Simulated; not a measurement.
# Sn2Ce6, a composed functional: a self-consistent calculation at fixed positions

Program: an electronic-structure code (development build), plane waves with its own PAW datasets. The cell is a known structure type with other elements put in, then strained and with its atoms displaced. It was generated, and needn't be a real material.

## Input

Lengths are in Å, energies in eV and positions fractional. Keys for the starting density, mixing and convergence are left out.

```yaml
crystal:
  lattice:
    - [6.449348, -0.016117, 0.091465]
    - [-0.016117, 6.685139, 0.098838]
    - [0.091465, 0.098838, 6.653433]
  atoms:
    - { symbol: Sn, position: [0.005062, 0.98126, 0.992362] }
    - { symbol: Sn, position: [0.485119, 0.518162, 0.513417] }
    - { symbol: Ce, position: [0.249673, 0.009146, 0.494865] }
    - { symbol: Ce, position: [0.506269, 0.758493, 0.000504] }
    - { symbol: Ce, position: [0.724363, 0.99285, 0.511252] }
    - { symbol: Ce, position: [0.488801, 0.240762, 0.989765] }
    - { symbol: Ce, position: [0.001628, 0.506487, 0.742098] }
    - { symbol: Ce, position: [0.002757, 0.496056, 0.25182] }
kpoints:
  mp_grid: { grid: [3, 3, 3], shift: [0.5, 0.0, 0.5] }
magnetization:
  spin_polarized: false
scf:
  occupations: { method: fermi_dirac }
  lower_state_search: "off"
hamiltonian:
  pseudopotentials: { kind: paw }
  xc:
    exchange: { pbe: { weight: 1.0, kappa: 0.488, mu: 0.1729 } }
    correlation: pbe
basis:
  ecutwfc: 420
```

## Result

- Free energy: -51072.4402 eV per cell, -6384.0550 eV per atom (its zero depends on the PAW datasets)
- Energy extrapolated to zero smearing: -51071.6174 eV per cell
- Valence electrons: 100
- k-points at the start of the run: 14
- Spin: not polarised

Electrons near each atom are the smooth valence density's integral over a sphere (radii in Å: Sn 1.40, Ce 1.40). The spheres may overlap, only waves up to 11 Å⁻¹ are summed, and the values aren't ionic charges.

| Atom | Electrons |
|---|---|
| Sn 1 | 12.16 |
| Sn 2 | 12.17 |
| Ce 3 | 9.34 |
| Ce 4 | 9.31 |
| Ce 5 | 9.34 |
| Ce 6 | 9.30 |
| Ce 7 | 9.30 |
| Ce 8 | 9.30 |

Long-wave Fourier components of the smooth valence density, as its integral over the cell times exp(-iG·r), in electrons:

| h k l | d, Å | Re | Im |
|---|---|---|---|
| 0 1 0 | 6.683 | 1.10 | 2.93 |
| 0 0 1 | 6.649 | -0.59 | 2.61 |
| 1 0 0 | 6.447 | -1.46 | -2.24 |
| 0 1 1 | 4.785 | 7.28 | 0.10 |
| 1 0 1 | 4.695 | 6.32 | -0.42 |
| 1 -1 0 | 4.653 | 5.46 | 0.68 |
| 0 1 -1 | 4.645 | 7.71 | 0.20 |
| 1 1 0 | 4.627 | 2.50 | 0.87 |
| 1 0 -1 | 4.565 | 7.77 | 1.50 |
| 1 1 1 | 3.873 | -0.82 | 2.32 |
| 1 -1 -1 | 3.813 | 0.76 | -4.60 |
| 1 -1 1 | 3.811 | 1.03 | -2.19 |
| 1 1 -1 | 3.728 | 2.06 | -0.04 |
| 0 2 0 | 3.341 | 28.5 | -0.29 |

This state isn't known to be the ground state.
